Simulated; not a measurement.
# EuO2, a composed functional: a self-consistent calculation at fixed positions

Program: an electronic-structure code (development build), plane waves with its own PAW datasets. The cell is a known structure type with other elements put in, then strained and with its atoms displaced. It was generated, and needn't be a real material.

## Input

Lengths are in Å, energies in eV and positions fractional. Keys for the starting density, mixing and convergence are left out.

```yaml
crystal:
  lattice:
    - [0.003008, 3.758105, 0.017658]
    - [3.762985, 0.003008, 0.00498]
    - [1.878892, 1.866005, -3.098052]
  atoms:
    - { symbol: Eu, position: [0.011743, 0.009606, 0.97027] }
    - { symbol: O, position: [0.378593, 0.33524, 0.253871] }
    - { symbol: O, position: [0.587397, 0.580774, 0.82439] }
kpoints:
  mp_grid: { grid: [6, 6, 6], shift: [0.0, 0.0, 0.0] }
magnetization:
  spin_polarized: false
scf:
  occupations: { method: fermi_dirac }
  lower_state_search: standard
hamiltonian:
  pseudopotentials: { kind: paw }
  xc: { exchange: r2scan, correlation: pbe }
basis:
  ecutwfc: 500
```

## Result

- Free energy: -9908.8300 eV per cell, -3302.9433 eV per atom (its zero depends on the PAW datasets)
- Energy extrapolated to zero smearing: -9908.7632 eV per cell
- Valence electrons: 29
- k-points at the start of the run: 112
- Spin: not polarised

Electrons near each atom are the smooth valence density's integral over a sphere (radii in Å: Eu 1.40, O 0.95). The spheres may overlap, only waves up to 11 Å⁻¹ are summed, and the values aren't ionic charges.

| Atom | Electrons |
|---|---|
| Eu 1 | 14.80 |
| O 2 | 5.94 |
| O 3 | 5.91 |

Long-wave Fourier components of the smooth valence density, as its integral over the cell times exp(-iG·r), in electrons:

| h k l | d, Å | Re | Im |
|---|---|---|---|
| 1 0 0 | 3.230 | 3.09 | -1.55 |
| 0 1 0 | 3.223 | 4.00 | -2.35 |
| 0 1 1 | 3.216 | 2.55 | 1.16 |
| 1 0 1 | 3.203 | 3.27 | 2.15 |
| 0 0 1 | 3.109 | 11.5 | 1.46 |
| 1 1 1 | 2.661 | 16.6 | 1.45 |
| 1 -1 0 | 2.657 | 16.5 | -1.36 |
| 1 1 0 | 2.030 | 6.74 | -0.55 |
| 1 -1 -1 | 2.025 | 7.87 | -1.03 |
| 1 -1 1 | 2.015 | 6.40 | 0.84 |
| 1 1 2 | 2.013 | 7.52 | 1.21 |
| 0 2 1 | 1.881 | 10.3 | 1.79 |
| 2 0 1 | 1.879 | 10.6 | 0.05 |
| 1 0 -1 | 1.822 | 7.37 | -0.38 |

This state isn't known to be the ground state.
